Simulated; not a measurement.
# SmN, LDA +U with spin-orbit coupling: a self-consistent calculation at fixed positions

Program: an electronic-structure code (development build), plane waves with its own PAW datasets. The cell is a known structure type with other elements put in, at an estimated volume, with no exact symmetry. It was generated, and needn't be a real material.

## Input

Lengths are in Å, energies in eV and positions fractional. Keys for the starting density, mixing and convergence are left out.

```yaml
crystal:
  lattice:
    - [0.0, 2.41017189, 2.41017189]
    - [2.41017189, 0.0, 2.41017189]
    - [2.41017189, 2.41017189, 0.0]
  atoms:
    - { symbol: Sm, position: [0.989318082, 0.022580728, 0.98303572] }
    - { symbol: "N", position: [0.499410785, 0.48520909, 0.498529393] }
kpoints:
  mp_grid: { grid: [6, 6, 6], shift: [0.0, 0.0, 0.0] }
magnetization:
  noncollinear: true
  spin_orbit: true
scf:
  occupations: { method: fermi_dirac, width: 0.0105 }
hamiltonian:
  pseudopotentials: { kind: paw_fr }
  xc: lda
  hubbard:
    projectors: all-electron-ortho-atomic
    sites: [{ species: Sm, l: f, u_eff: 6.38 }]
basis:
  ecutwfc: 420
```

## Result

- Free energy: -8427.6908 eV per cell, -4213.8454 eV per atom (its zero depends on the PAW datasets)
- Energy extrapolated to zero smearing: -8427.6896 eV per cell
- Valence electrons: 21
- k-points at the start of the run: 112
- Spin: spinor wavefunctions, with every site's spin moment under 0.01 μB

Electrons near each atom are the smooth valence density's integral over a sphere (radii in Å: Sm 1.40, N 1.02). The spheres may overlap, only waves up to 11 Å⁻¹ are summed, and the values aren't ionic charges.

| Atom | Electrons |
|---|---|
| Sm 1 | 14.00 |
| N 2 | 4.87 |

Eigenvalues of the Hubbard occupation matrices (spin and orbital together):

- Sm 1 4f: 0.00 0.00 0.01 0.01 0.01 0.01 0.02 0.02 0.62 0.62 0.99 0.99 0.99 0.99

Long-wave Fourier components of the smooth valence density, as the integral over the cell of the density times exp(-iG·r), in electrons:

| h k l | d, Å | Re | Im |
|---|---|---|---|
| 0 0 1 | 2.783 | 4.73 | 0.83 |
| 0 1 0 | 2.783 | 4.71 | -1.45 |
| 1 0 0 | 2.783 | 4.74 | 0.53 |
| 1 1 1 | 2.783 | 4.79 | -0.09 |
| 0 1 1 | 2.410 | 9.53 | 0.06 |
| 1 0 1 | 2.410 | 9.45 | 1.19 |
| 1 1 0 | 2.410 | 9.52 | -0.22 |
| 0 1 -1 | 1.704 | 4.92 | -0.76 |
| 1 0 -1 | 1.704 | 5.03 | -0.15 |
| 1 1 2 | 1.704 | 4.99 | 0.66 |
| 1 2 1 | 1.704 | 4.98 | -0.11 |
| 1 -1 0 | 1.704 | 4.95 | 0.61 |
| 2 1 1 | 1.704 | 5.01 | 0.51 |
| 0 1 2 | 1.453 | 1.45 | 0.05 |

A later search on this cell and these settings reached a state 2132 meV per atom lower, so the state above isn't the ground state. An open f shell has many self-consistent states, and a run often ends in a higher one.
